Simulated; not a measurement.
# Mn2Br6Rb2, a composed functional: a self-consistent calculation at fixed positions

Program: an electronic-structure code (development build), plane waves with its own PAW datasets. The cell is strained, with displaced atoms. It was generated, and needn't be a real material.

## Input

Lengths are in Å, energies in eV and positions fractional. Keys for the starting density, mixing and convergence are left out.

```yaml
crystal:
  lattice:
    - [3.881084, 6.752655, -0.055117]
    - [-3.827984, 6.721998, -0.045142]
    - [-0.008378, -0.04862, 6.63406]
  atoms:
    - { symbol: Mn, position: [0.021486, 0.993636, 0.978537] }
    - { symbol: Mn, position: [0.987984, 0.017717, 0.493266] }
    - { symbol: Br, position: [0.151279, 0.162235, 0.224948] }
    - { symbol: Br, position: [0.793505, 0.324514, 0.742264] }
    - { symbol: Br, position: [0.661927, 0.152939, 0.246557] }
    - { symbol: Br, position: [0.802375, 0.820885, 0.790723] }
    - { symbol: Br, position: [0.148186, 0.659867, 0.225916] }
    - { symbol: Br, position: [0.332778, 0.828901, 0.718261] }
    - { symbol: Rb, position: [0.300818, 0.325486, 0.768734] }
    - { symbol: Rb, position: [0.649515, 0.699105, 0.250442] }
kpoints:
  mp_grid: { grid: [3, 3, 3], shift: [0.0, 0.5, 0.0] }
magnetization:
  spin_polarized: false
scf:
  occupations: { method: fermi_dirac }
  lower_state_search: "off"
hamiltonian:
  pseudopotentials: { kind: paw }
  xc: { exchange: r2scan, correlation: pbe }
basis:
  ecutwfc: 500
```

## Result

- Free energy: -31124.2292 eV per cell, -3112.4229 eV per atom (its zero depends on the PAW datasets)
- Energy extrapolated to zero smearing: -31124.0798 eV per cell
- Valence electrons: 90
- k-points at the start of the run: 14
- Spin: not polarised

Electrons near each atom are the smooth valence density's integral over a sphere (radii in Å: Mn 1.40, Br 1.40, Rb 1.40). The spheres may overlap, only waves up to 11 Å⁻¹ are summed, and the values aren't ionic charges.

| Atom | Electrons |
|---|---|
| Mn 1 | 13.79 |
| Mn 2 | 13.76 |
| Br 3 | 6.11 |
| Br 4 | 6.09 |
| Br 5 | 6.08 |
| Br 6 | 6.07 |
| Br 7 | 6.07 |
| Br 8 | 6.09 |
| Rb 9 | 7.44 |
| Rb 10 | 7.44 |

Long-wave Fourier components of the smooth valence density, as its integral over the cell times exp(-iG·r), in electrons:

| h k l | d, Å | Re | Im |
|---|---|---|---|
| 1 1 0 | 6.737 | 23.2 | -1.77 |
| 1 0 0 | 6.714 | 24.9 | -0.11 |
| 0 1 0 | 6.668 | 27.5 | -0.09 |
| 0 0 1 | 6.633 | 2.75 | 1.02 |
| 1 1 -1 | 4.762 | -1.74 | 0.47 |
| 1 0 -1 | 4.741 | -1.01 | -2.90 |
| 0 1 -1 | 4.715 | -3.09 | 1.91 |
| 1 0 1 | 4.697 | 3.64 | -2.41 |
| 1 1 1 | 4.692 | -2.83 | 3.09 |
| 0 1 1 | 4.691 | 2.86 | 1.33 |
| 2 1 0 | 3.894 | 24.6 | -0.16 |
| 1 2 0 | 3.867 | 25.6 | -5.79 |
| 1 -1 0 | 3.854 | 25.0 | 2.61 |
| 2 1 -1 | 3.379 | 1.92 | -3.58 |

This state isn't known to be the ground state.
